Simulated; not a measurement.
# Ba2Cd2Sb2F2, PBE: a self-consistent calculation at fixed positions

Program: an electronic-structure code (development build), plane waves with its own PAW datasets. The cell is a known structure type with other elements put in, at an estimated volume, with no exact symmetry. It was generated, and needn't be a real material.

## Input

Lengths are in Å, energies in eV and positions fractional. Keys for the starting density, mixing and convergence are left out.

```yaml
crystal:
  lattice:
    - [4.70675946, -0.0480983, -0.13202967]
    - [-0.0480983, 4.51990381, -0.07312459]
    - [-0.28082865, -0.15553564, 9.98920719]
  atoms:
    - { symbol: Ba, position: [0.257482, 0.303849, 0.326144] }
    - { symbol: Ba, position: [0.744044, 0.763401, 0.638001] }
    - { symbol: Cd, position: [0.297367, 0.777092, 0.961796] }
    - { symbol: Cd, position: [0.776295, 0.207291, 0.996595] }
    - { symbol: Sb, position: [0.308172, 0.242078, 0.820058] }
    - { symbol: Sb, position: [0.758562, 0.762868, 0.201275] }
    - { symbol: F, position: [0.250071, 0.731061, 0.491789] }
    - { symbol: F, position: [0.690302, 0.237146, 0.4869] }
kpoints:
  mp_grid: { grid: [4, 4, 2], shift: [0.0, 0.0, 0.0] }
magnetization:
  spin_polarized: false
scf:
  occupations: { method: fermi_dirac }
  lower_state_search: "off"
hamiltonian:
  pseudopotentials: { kind: paw }
  xc: pbe
basis:
  ecutwfc: 420
```

## Result

- Free energy: -43001.4347 eV per cell, -5375.1793 eV per atom (its zero depends on the PAW datasets)
- Energy extrapolated to zero smearing: -43001.4295 eV per cell
- Valence electrons: 104
- k-points at the start of the run: 20
- Spin: not polarised

Electrons near each atom are the smooth valence density's integral over a sphere (radii in Å: Ba 1.40, Cd 1.40, Sb 1.40, F 0.96). The spheres may overlap, only waves up to 11 Å⁻¹ are summed, and the values aren't ionic charges.

| Atom | Electrons |
|---|---|
| Ba 1 | 7.38 |
| Ba 2 | 7.32 |
| Cd 3 | 18.81 |
| Cd 4 | 18.73 |
| Sb 5 | 13.29 |
| Sb 6 | 13.14 |
| F 7 | 6.68 |
| F 8 | 6.68 |

Long-wave Fourier components of the smooth valence density, as its integral over the cell times exp(-iG·r), in electrons:

| h k l | d, Å | Re | Im |
|---|---|---|---|
| 0 0 1 | 9.973 | 24.5 | 2.15 |
| 0 0 2 | 4.987 | 22.5 | 11.6 |
| 1 0 0 | 4.700 | -8.65 | 0.79 |
| 0 1 0 | 4.517 | 6.99 | 0.58 |
| 1 0 -1 | 4.348 | -15.6 | 4.40 |
| 0 1 -1 | 4.166 | -0.37 | -4.94 |
| 1 0 1 | 4.162 | 13.7 | -5.68 |
| 0 1 1 | 4.065 | 16.5 | -0.26 |
| 1 0 -2 | 3.521 | -28.2 | 6.56 |
| 0 1 -2 | 3.404 | -9.39 | -1.15 |
| 1 0 2 | 3.328 | 23.7 | -4.04 |
| 0 0 3 | 3.325 | 4.11 | 14.2 |
| 0 1 2 | 3.295 | 19.8 | -1.61 |
| 1 -1 0 | 3.294 | -12.2 | 4.81 |

This state isn't known to be the ground state.
